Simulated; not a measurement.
# C4Fe4O12, PBE +U: a self-consistent calculation at fixed positions

Program: an electronic-structure code (development build), plane waves with its own PAW datasets. The cell is a known structure type with other elements put in, at an estimated volume. It was generated, and needn't be a real material.

## Input

Lengths are in Å, energies in eV and positions fractional. Keys for the starting density, mixing and convergence are left out.

```yaml
crystal:
  lattice:
    - [2.42552207, 4.20112681, 0.0]
    - [-2.42552207, 4.20112681, 0.0]
    - [-4.85104414, 2.80074458, 8.89379802]
  atoms:
    - { symbol: C, position: [0.35412, 0.29176, 0.03118] }
    - { symbol: C, position: [0.35412, 0.29176, 0.53118] }
    - { symbol: C, position: [0.64588, 0.70824, 0.46882] }
    - { symbol: C, position: [0.64588, 0.70824, 0.96882] }
    - { symbol: Fe, position: [0.14523, 0.70954, 0.217845] }
    - { symbol: Fe, position: [0.14523, 0.70954, 0.717845] }
    - { symbol: Fe, position: [0.85477, 0.29046, 0.282155] }
    - { symbol: Fe, position: [0.85477, 0.29046, 0.782155] }
    - { symbol: O, position: [0.55162, 0.17986, 0.37953] }
    - { symbol: O, position: [0.55162, 0.17986, 0.87953] }
    - { symbol: O, position: [0.26852, 0.79256, 0.37953] }
    - { symbol: O, position: [0.26852, 0.79256, 0.87953] }
    - { symbol: O, position: [0.93892, 0.50946, 0.37953] }
    - { symbol: O, position: [0.93892, 0.50946, 0.87953] }
    - { symbol: O, position: [0.44838, 0.82014, 0.12047] }
    - { symbol: O, position: [0.44838, 0.82014, 0.62047] }
    - { symbol: O, position: [0.73148, 0.20744, 0.12047] }
    - { symbol: O, position: [0.73148, 0.20744, 0.62047] }
    - { symbol: O, position: [0.06108, 0.49054, 0.12047] }
    - { symbol: O, position: [0.06108, 0.49054, 0.62047] }
kpoints:
  mp_grid: { grid: [5, 5, 2], shift: [0.0, 0.0, 0.0] }
magnetization:
  spin_polarized: true
scf:
  occupations: { method: gaussian, width: 0.2031 }
hamiltonian:
  pseudopotentials: { kind: paw }
  xc: pbe
  hubbard:
    projectors: all-electron-ortho-atomic
    sites: [{ species: Fe, l: d, u_eff: 2.4 }]
basis:
  ecutwfc: 420
```

## Result

- Free energy: -25695.8720 eV per cell, -1284.7936 eV per atom (its zero depends on the PAW datasets)
- Energy extrapolated to zero smearing: -25695.8450 eV per cell
- Valence electrons: 152
- k-points at the start of the run: 26 (the crystal's symmetry wasn't imposed)
- Spin: collinear
- Total spin moment of the cell: about 16.2 μB

Electrons near each atom are the smooth valence density's integral over a sphere (radii in Å: C 1.06, Fe 1.40, O 0.95). The spheres may overlap, only waves up to 11 Å⁻¹ are summed, and the values aren't ionic charges. The spin moments are the program's own, from other spheres that don't overlap.

| Atom | Electrons | Spin moment, μB |
|---|---|---|
| C 1 | 3.17 | -0.11 |
| C 2 | 3.17 | -0.11 |
| C 3 | 3.17 | -0.11 |
| C 4 | 3.17 | -0.11 |
| Fe 5 | 16.03 | 3.58 |
| Fe 6 | 16.03 | 3.58 |
| Fe 7 | 16.03 | 3.58 |
| Fe 8 | 16.03 | 3.58 |
| O 9 | 5.60 | 0.07 |
| O 10 | 5.60 | 0.07 |
| O 11 | 5.60 | 0.07 |
| O 12 | 5.60 | 0.07 |
| O 13 | 5.60 | 0.07 |
| O 14 | 5.60 | 0.07 |
| O 15 | 5.60 | 0.07 |
| O 16 | 5.60 | 0.07 |
| O 17 | 5.60 | 0.07 |
| O 18 | 5.60 | 0.07 |
| O 19 | 5.60 | 0.07 |
| O 20 | 5.60 | 0.07 |

Long-wave Fourier components of the smooth valence density, as its integral over the cell times exp(-iG·r), in electrons:

| h k l | d, Å | Re | Im |
|---|---|---|---|
| 0 0 2 | 4.447 | -34.6 | 0.00 |
| 1 1 0 | 4.007 | 22.1 | 0.00 |
| 0 1 2 | 4.007 | 22.1 | 0.00 |
| 1 0 0 | 4.007 | 22.1 | 0.00 |
| 0 1 0 | 3.555 | -20.6 | 0.00 |
| 1 0 -2 | 3.555 | -20.6 | 0.00 |
| 1 1 2 | 3.555 | -20.6 | 0.00 |
| 1 1 -2 | 2.612 | -37.0 | 0.00 |
| 0 1 4 | 2.612 | -37.0 | 0.00 |
| 1 0 2 | 2.612 | -37.0 | 0.00 |
| 1 -1 -2 | 2.425 | 23.6 | 0.00 |
| 1 2 2 | 2.425 | 23.6 | 0.00 |
| 2 1 0 | 2.425 | 23.6 | 0.00 |
| 0 1 -2 | 2.252 | -3.67 | 0.00 |

This state isn't known to be the ground state.
